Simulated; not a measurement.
# TiCo2Sn, PBE: a self-consistent calculation at fixed positions

Program: an electronic-structure code (development build), plane waves with its own PAW datasets. The cell is a known structure type with other elements put in, at an estimated volume. It was generated, and needn't be a real material.

## Input

Lengths are in Å, energies in eV and positions fractional. Keys for the starting density, mixing and convergence are left out.

```yaml
crystal:
  lattice:
    - [0.0, 2.984533, 2.984533]
    - [2.984533, 0.0, 2.984533]
    - [2.984533, 2.984533, 0.0]
  atoms:
    - { symbol: Ti, position: [0.5, 0.5, 0.5] }
    - { symbol: Co, position: [0.25, 0.25, 0.25] }
    - { symbol: Co, position: [0.75, 0.75, 0.75] }
    - { symbol: Sn, position: [0.0, 0.0, 0.0] }
kpoints:
  mp_grid: { grid: [5, 5, 5], shift: [0.0, 0.0, 0.0] }
magnetization:
  spin_polarized: false
scf:
  occupations: { method: fermi_dirac }
  lower_state_search: "off"
hamiltonian:
  pseudopotentials: { kind: paw }
  xc: pbe
basis:
  ecutwfc: 420
```

## Result

- Free energy: -18777.4210 eV per cell, -4694.3553 eV per atom (its zero depends on the PAW datasets)
- Energy extrapolated to zero smearing: -18777.3383 eV per cell
- Valence electrons: 60
- k-points at the start of the run: 10
- Spin: not polarised

Electrons near each atom are the smooth valence density's integral over a sphere (radii in Å: Ti 1.40, Co 1.39, Sn 1.40). The spheres may overlap, only waves up to 11 Å⁻¹ are summed, and the values aren't ionic charges.

| Atom | Electrons |
|---|---|
| Ti 1 | 11.24 |
| Co 2 | 17.07 |
| Co 3 | 17.07 |
| Sn 4 | 12.81 |

Long-wave Fourier components of the smooth valence density, as its integral over the cell times exp(-iG·r), in electrons:

| h k l | d, Å | Re | Im |
|---|---|---|---|
| 0 0 1 | 3.446 | 1.03 | 0.00 |
| 0 1 0 | 3.446 | 1.03 | 0.00 |
| 1 0 0 | 3.446 | 1.03 | 0.00 |
| 1 1 1 | 3.446 | 1.03 | 0.00 |
| 0 1 1 | 2.985 | -9.85 | 0.00 |
| 1 0 1 | 2.985 | -9.85 | 0.00 |
| 1 1 0 | 2.985 | -9.85 | 0.00 |
| 0 1 -1 | 2.110 | 30.7 | 0.00 |
| 1 0 -1 | 2.110 | 30.7 | 0.00 |
| 1 1 2 | 2.110 | 30.7 | 0.00 |
| 1 2 1 | 2.110 | 30.7 | 0.00 |
| 1 -1 0 | 2.110 | 30.7 | 0.00 |
| 2 1 1 | 2.110 | 30.7 | 0.00 |
| 0 1 2 | 1.800 | 0.35 | 0.00 |

This state isn't known to be the ground state.
